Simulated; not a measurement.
# Te2Ce4O4, PBE: a self-consistent calculation at fixed positions

Program: an electronic-structure code (development build), plane waves with its own PAW datasets. The cell matches entry 1522146 of the Crystallography Open Database, at 0.970 times its volume per atom.

## Input

Lengths are in Å, energies in eV and positions fractional. Keys for the starting density, mixing and convergence are left out.

```yaml
crystal:
  lattice:
    - [-2.01988195, 2.01988195, 6.40699013]
    - [2.01988195, -2.01988195, 6.40699013]
    - [4.0397639, 4.0397639, -12.81398026]
  atoms:
    - { symbol: Te, position: [0.0, 0.0, 0.0] }
    - { symbol: Te, position: [0.0, 0.0, 0.5] }
    - { symbol: Ce, position: [0.34138, 0.34138, 0.0] }
    - { symbol: Ce, position: [0.34138, 0.34138, 0.5] }
    - { symbol: Ce, position: [0.65862, 0.65862, 0.0] }
    - { symbol: Ce, position: [0.65862, 0.65862, 0.5] }
    - { symbol: O, position: [0.25, 0.75, 0.25] }
    - { symbol: O, position: [0.25, 0.75, 0.75] }
    - { symbol: O, position: [0.75, 0.25, 0.25] }
    - { symbol: O, position: [0.75, 0.25, 0.75] }
kpoints:
  mp_grid: { grid: [5, 5, 3], shift: [0.5, 0.5, 0.5] }
magnetization:
  spin_polarized: true
scf:
  occupations: { method: fermi_dirac, width: 0.0411 }
hamiltonian:
  pseudopotentials: { kind: paw }
  xc: pbe
basis:
  ecutwfc: 420
```

## Result

- Free energy: -42550.4662 eV per cell, -4255.0466 eV per atom (its zero depends on the PAW datasets)
- Energy extrapolated to zero smearing: -42550.3928 eV per cell
- Valence electrons: 104
- k-points at the start of the run: 24
- Spin: collinear
- Total spin moment of the cell: about 4.0 μB

Electrons near each atom are the smooth valence density's integral over a sphere (radii in Å: Te 1.40, Ce 1.40, O 0.95). The spheres may overlap, only waves up to 11 Å⁻¹ are summed, and the values aren't ionic charges. The spin moments are the program's own, from other spheres that don't overlap.

| Atom | Electrons | Spin moment, μB |
|---|---|---|
| Te 1 | 14.19 | -0.03 |
| Te 2 | 14.19 | -0.03 |
| Ce 3 | 9.42 | 0.85 |
| Ce 4 | 9.42 | 0.85 |
| Ce 5 | 9.42 | 0.85 |
| Ce 6 | 9.42 | 0.85 |
| O 7 | 5.72 | -0.02 |
| O 8 | 5.72 | -0.02 |
| O 9 | 5.72 | -0.02 |
| O 10 | 5.72 | -0.02 |

Long-wave Fourier components of the smooth valence density, as its integral over the cell times exp(-iG·r), in electrons:

| h k l | d, Å | Re | Im |
|---|---|---|---|
| 1 1 -2 | 6.407 | -10.1 | 0.00 |
| 0 1 0 | 3.853 | 8.73 | 0.00 |
| 0 1 -2 | 3.853 | 8.73 | 0.00 |
| 1 0 0 | 3.853 | 8.73 | 0.00 |
| 1 0 -2 | 3.853 | 8.73 | 0.00 |
| 2 2 -4 | 3.204 | 25.2 | 0.00 |
| 1 2 -4 | 2.935 | 36.1 | 0.00 |
| 1 2 -2 | 2.935 | 36.1 | 0.00 |
| 2 1 -4 | 2.935 | 36.1 | 0.00 |
| 2 1 -2 | 2.935 | 36.1 | 0.00 |
| 0 0 2 | 2.857 | 17.4 | 0.00 |
| 1 -1 0 | 2.857 | 17.4 | 0.00 |
| 1 1 0 | 2.609 | 26.9 | 0.00 |
| 1 1 -4 | 2.609 | 26.9 | 0.00 |

This state isn't known to be the ground state. An open f shell has many self-consistent states, and a run often ends in a higher one.
